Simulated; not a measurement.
# Mg2Pd4Y4, PBE: a self-consistent calculation at fixed positions

Program: an electronic-structure code (development build), plane waves with its own PAW datasets. The cell is a known structure type with other elements put in, at an estimated volume. It was generated, and needn't be a real material.

## Input

Lengths are in Å, energies in eV and positions fractional. Keys for the starting density, mixing and convergence are left out.

```yaml
crystal:
  lattice:
    - [7.72506, 0.0, 0.0]
    - [0.0, 7.72506, 0.0]
    - [0.0, 0.0, 3.855135]
  atoms:
    - { symbol: Mg, position: [0.0, 0.0, 0.0] }
    - { symbol: Mg, position: [0.5, 0.5, 0.0] }
    - { symbol: Pd, position: [0.36806, 0.86806, 0.0] }
    - { symbol: Pd, position: [0.13194, 0.36806, 0.0] }
    - { symbol: Pd, position: [0.63194, 0.13194, 0.0] }
    - { symbol: Pd, position: [0.86806, 0.63194, 0.0] }
    - { symbol: "Y", position: [0.16867, 0.66867, 0.5] }
    - { symbol: "Y", position: [0.33133, 0.16867, 0.5] }
    - { symbol: "Y", position: [0.83133, 0.33133, 0.5] }
    - { symbol: "Y", position: [0.66867, 0.83133, 0.5] }
kpoints:
  mp_grid: { grid: [3, 3, 5], shift: [0.5, 0.5, 0.5] }
magnetization:
  spin_polarized: false
scf:
  occupations: { method: fermi_dirac }
  lower_state_search: "off"
hamiltonian:
  pseudopotentials: { kind: paw }
  xc: pbe
basis:
  ecutwfc: 420
```

## Result

- Free energy: -47141.4673 eV per cell, -4714.1467 eV per atom (its zero depends on the PAW datasets)
- Energy extrapolated to zero smearing: -47141.3411 eV per cell
- Valence electrons: 136
- k-points at the start of the run: 9
- Spin: not polarised

Electrons near each atom are the smooth valence density's integral over a sphere (radii in Å: Mg 1.40, Pd 1.40, Y 1.40). The spheres may overlap, only waves up to 11 Å⁻¹ are summed, and the values aren't ionic charges.

| Atom | Electrons |
|---|---|
| Mg 1 | 8.90 |
| Mg 2 | 8.90 |
| Pd 3 | 17.33 |
| Pd 4 | 17.33 |
| Pd 5 | 17.33 |
| Pd 6 | 17.33 |
| Y 7 | 8.84 |
| Y 8 | 8.84 |
| Y 9 | 8.84 |
| Y 10 | 8.84 |

Long-wave Fourier components of the smooth valence density, as its integral over the cell times exp(-iG·r), in electrons:

| h k l | d, Å | Re | Im |
|---|---|---|---|
| 1 1 0 | 5.462 | -19.2 | 0.00 |
| 1 -1 0 | 5.462 | -19.2 | 0.00 |
| 0 2 0 | 3.862 | -3.09 | 0.00 |
| 2 0 0 | 3.862 | -3.09 | 0.00 |
| 0 0 1 | 3.855 | 44.1 | 0.00 |
| 1 2 0 | 3.455 | 19.9 | 0.00 |
| 1 -2 0 | 3.455 | -19.9 | 0.00 |
| 2 1 0 | 3.455 | -19.9 | 0.00 |
| 2 -1 0 | 3.455 | 19.9 | 0.00 |
| 1 1 1 | 3.150 | -2.31 | 0.00 |
| 1 1 -1 | 3.150 | -2.31 | 0.00 |
| 1 -1 1 | 3.150 | -2.31 | 0.00 |
| 1 -1 -1 | 3.150 | -2.31 | 0.00 |
| 2 2 0 | 2.731 | 18.9 | 0.00 |

This state isn't known to be the ground state.
